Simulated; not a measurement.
# Cl6Cs2H2, PBE with spin-orbit coupling: a self-consistent calculation at fixed positions

Program: an electronic-structure code (development build), plane waves with its own PAW datasets. The cell is a known structure type with other elements put in, at an estimated volume. It was generated, and needn't be a real material.

## Input

Lengths are in Å, energies in eV and positions fractional. Keys for the starting density, mixing and convergence are left out.

```yaml
crystal:
  lattice:
    - [3.528307, 6.111203, 0.0]
    - [-3.528307, 6.111203, 0.0]
    - [0.0, 0.0, 5.880349]
  atoms:
    - { symbol: Cl, position: [0.159, 0.159, 0.25] }
    - { symbol: Cl, position: [0.841, 0.318, 0.75] }
    - { symbol: Cl, position: [0.682, 0.159, 0.25] }
    - { symbol: Cl, position: [0.841, 0.841, 0.75] }
    - { symbol: Cl, position: [0.159, 0.682, 0.25] }
    - { symbol: Cl, position: [0.318, 0.841, 0.75] }
    - { symbol: Cs, position: [0.3333, 0.3334, 0.75] }
    - { symbol: Cs, position: [0.6666, 0.6667, 0.25] }
    - { symbol: H, position: [0.0, 0.0, 0.0] }
    - { symbol: H, position: [0.0, 0.0, 0.5] }
kpoints:
  mp_grid: { grid: [3, 3, 3], shift: [0.0, 0.0, 0.0] }
magnetization:
  noncollinear: true
  spin_orbit: true
scf:
  occupations: { method: fermi_dirac }
hamiltonian:
  pseudopotentials: { kind: paw_fr }
  xc: pbe
basis:
  ecutwfc: 420
```

## Result

- Free energy: -17862.2550 eV per cell, -1786.2255 eV per atom (its zero depends on the PAW datasets)
- Energy extrapolated to zero smearing: -17862.0556 eV per cell
- Valence electrons: 62
- k-points at the start of the run: 8
- Spin: spinor wavefunctions, with every site's spin moment under 0.01 μB

Electrons near each atom are the smooth valence density's integral over a sphere (radii in Å: Cl 1.28, Cs 1.40, H 0.66). The spheres may overlap, only waves up to 11 Å⁻¹ are summed, and the values aren't ionic charges.

| Atom | Electrons |
|---|---|
| Cl 1 | 6.03 |
| Cl 2 | 6.03 |
| Cl 3 | 6.03 |
| Cl 4 | 6.03 |
| Cl 5 | 6.03 |
| Cl 6 | 6.03 |
| Cs 7 | 6.69 |
| Cs 8 | 6.69 |
| H 9 | 0.31 |
| H 10 | 0.31 |

Long-wave Fourier components of the smooth valence density, as its integral over the cell times exp(-iG·r), in electrons:

| h k l | d, Å | Re | Im |
|---|---|---|---|
| 0 1 0 | 6.111 | 2.90 | 0.00 |
| 1 0 0 | 6.111 | 2.90 | 0.00 |
| 1 1 0 | 6.111 | 2.90 | 0.00 |
| 0 1 1 | 4.237 | 0.98 | 0.00 |
| 0 1 -1 | 4.237 | -0.98 | 0.00 |
| 1 0 1 | 4.237 | 0.98 | 0.00 |
| 1 0 -1 | 4.237 | -0.98 | 0.00 |
| 1 1 1 | 4.237 | -0.98 | 0.00 |
| 1 1 -1 | 4.237 | 0.98 | 0.00 |
| 1 -1 0 | 3.528 | 0.60 | 0.00 |
| 1 2 0 | 3.528 | 0.60 | 0.00 |
| 2 1 0 | 3.528 | 0.60 | 0.00 |
| 0 2 0 | 3.056 | -12.8 | 0.00 |
| 2 0 0 | 3.056 | -12.8 | 0.00 |

This state isn't known to be the ground state.
